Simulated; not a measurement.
# Mn3O8Cd2, r2SCAN: a self-consistent calculation at fixed positions

Program: an electronic-structure code (development build), plane waves with its own PAW datasets. The cell is a slab in vacuum. It was generated, and needn't be a real material.

## Input

Lengths are in Å, energies in eV and positions fractional. Keys for the starting density, mixing and convergence are left out.

```yaml
crystal:
  lattice:
    - [4.950921, 0.0, 0.0]
    - [-0.314288, 5.85724, 0.0]
    - [0.0, 0.0, 13.373392]
  atoms:
    - { symbol: Mn, position: [0.123757, 0.099977, 0.12636] }
    - { symbol: Mn, position: [0.123523, 0.593352, 0.122576] }
    - { symbol: O, position: [0.29018, 0.812962, 0.1882] }
    - { symbol: O, position: [0.964799, 0.835871, 0.062468] }
    - { symbol: Mn, position: [0.63648, 0.834254, 0.122092] }
    - { symbol: O, position: [0.806045, 0.051477, 0.186763] }
    - { symbol: O, position: [0.446283, 0.065729, 0.049666] }
    - { symbol: O, position: [0.427155, 0.598829, 0.061915] }
    - { symbol: O, position: [0.795554, 0.60903, 0.199098] }
    - { symbol: Cd, position: [0.624885, 0.324082, 0.289479] }
    - { symbol: Cd, position: [0.007549, 0.816538, 0.333254] }
    - { symbol: O, position: [0.251669, 0.314164, 0.20228] }
    - { symbol: O, position: [0.980131, 0.33612, 0.041667] }
kpoints:
  mp_grid: { grid: [4, 3, 1], shift: [0.5, 0.0, 0.0] }
magnetization:
  spin_polarized: false
scf:
  occupations: { method: fermi_dirac }
  lower_state_search: "off"
hamiltonian:
  pseudopotentials: { kind: paw }
  xc: r2scan
basis:
  ecutwfc: 500
```

## Result

- Free energy: -32786.8617 eV per cell, -2522.0663 eV per atom (its zero depends on the PAW datasets)
- Energy extrapolated to zero smearing: -32786.6522 eV per cell
- Valence electrons: 133
- k-points at the start of the run: 6
- Spin: not polarised

Electrons near each atom are the smooth valence density's integral over a sphere (radii in Å: Mn 1.40, O 0.95, Cd 1.40). The spheres may overlap, only waves up to 11 Å⁻¹ are summed, and the values aren't ionic charges.

| Atom | Electrons |
|---|---|
| Mn 1 | 16.30 |
| Mn 2 | 16.55 |
| O 3 | 5.81 |
| O 4 | 5.76 |
| Mn 5 | 16.52 |
| O 6 | 5.82 |
| O 7 | 5.51 |
| O 8 | 5.66 |
| O 9 | 5.73 |
| Cd 10 | 18.58 |
| Cd 11 | 18.55 |
| O 12 | 5.72 |
| O 13 | 5.48 |

Long-wave Fourier components of the smooth valence density, as its integral over the cell times exp(-iG·r), in electrons:

| h k l | d, Å | Re | Im |
|---|---|---|---|
| 0 0 1 | 13.373 | 47.4 | -96.4 |
| 0 0 2 | 6.687 | -24.0 | -45.1 |
| 0 1 0 | 5.857 | 7.10 | 14.1 |
| 0 1 1 | 5.365 | 12.8 | 1.19 |
| 0 1 -1 | 5.365 | -4.75 | 9.03 |
| 1 0 0 | 4.944 | 17.4 | 0.32 |
| 1 0 1 | 4.637 | 6.31 | -21.9 |
| 1 0 -1 | 4.637 | -1.13 | 1.51 |
| 0 0 3 | 4.458 | -5.21 | -21.6 |
| 0 1 2 | 4.406 | 10.7 | -0.59 |
| 0 1 -2 | 4.406 | -4.07 | 10.0 |
| 1 0 2 | 3.975 | -12.6 | -12.2 |
| 1 0 -2 | 3.975 | 14.7 | -8.35 |
| 1 -1 0 | 3.882 | 5.42 | -14.7 |

This state isn't known to be the ground state.
